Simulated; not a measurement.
# Yb2Sb2, r2SCAN: a self-consistent calculation at fixed positions

Program: an electronic-structure code (development build), plane waves with its own PAW datasets. The cell is disordered. It was generated, and needn't be a real material.

## Input

Lengths are in Å, energies in eV and positions fractional. Keys for the starting density, mixing and convergence are left out.

```yaml
crystal:
  lattice:
    - [4.970662, 0.044375, -0.467073]
    - [0.144356, 5.320745, 0.220229]
    - [-0.120016, -0.882594, 4.184282]
  atoms:
    - { symbol: Yb, position: [0.017356, 0.845144, 0.946407] }
    - { symbol: Yb, position: [0.208245, 0.291185, 0.560242] }
    - { symbol: Sb, position: [0.734938, 0.360487, 0.998974] }
    - { symbol: Sb, position: [0.533714, 0.733001, 0.439975] }
kpoints:
  mp_grid: { grid: [4, 4, 4], shift: [0.0, 0.5, 0.5] }
magnetization:
  spin_polarized: false
scf:
  occupations: { method: gaussian, width: 0.0124 }
  lower_state_search: standard
hamiltonian:
  pseudopotentials: { kind: paw }
  xc: r2scan
basis:
  ecutwfc: 500
```

## Result

- Free energy: -40611.9834 eV per cell, -10152.9959 eV per atom (its zero depends on the PAW datasets)
- Energy extrapolated to zero smearing: -40611.9831 eV per cell
- Valence electrons: 78
- k-points at the start of the run: 32
- Spin: not polarised

Electrons near each atom are the smooth valence density's integral over a sphere (radii in Å: Yb 1.40, Sb 1.40). The spheres may overlap, only waves up to 11 Å⁻¹ are summed, and the values aren't ionic charges.

| Atom | Electrons |
|---|---|
| Yb 1 | 22.12 |
| Yb 2 | 22.11 |
| Sb 3 | 13.30 |
| Sb 4 | 13.24 |

Long-wave Fourier components of the smooth valence density, as the integral over the cell of the density times exp(-iG·r), in electrons:

| h k l | d, Å | Re | Im |
|---|---|---|---|
| 0 1 0 | 5.253 | -2.85 | -0.13 |
| 1 0 0 | 4.955 | 12.5 | -7.22 |
| 0 0 1 | 4.189 | 1.08 | 9.41 |
| 1 1 0 | 3.627 | 1.04 | -2.23 |
| 1 -1 0 | 3.583 | 20.0 | -4.42 |
| 0 1 -1 | 3.573 | 3.09 | 11.1 |
| 1 0 -1 | 3.403 | 12.8 | 10.9 |
| 1 1 -1 | 3.060 | 41.4 | 17.5 |
| 0 1 1 | 3.041 | 12.6 | 14.2 |
| 1 0 1 | 3.028 | 25.9 | 30.5 |
| 1 -1 1 | 2.760 | -9.27 | -26.9 |
| 1 -1 -1 | 2.688 | -18.3 | -39.3 |
| 0 2 0 | 2.626 | -27.9 | 27.6 |
| 1 1 1 | 2.506 | 23.0 | 11.2 |

This state isn't known to be the ground state.
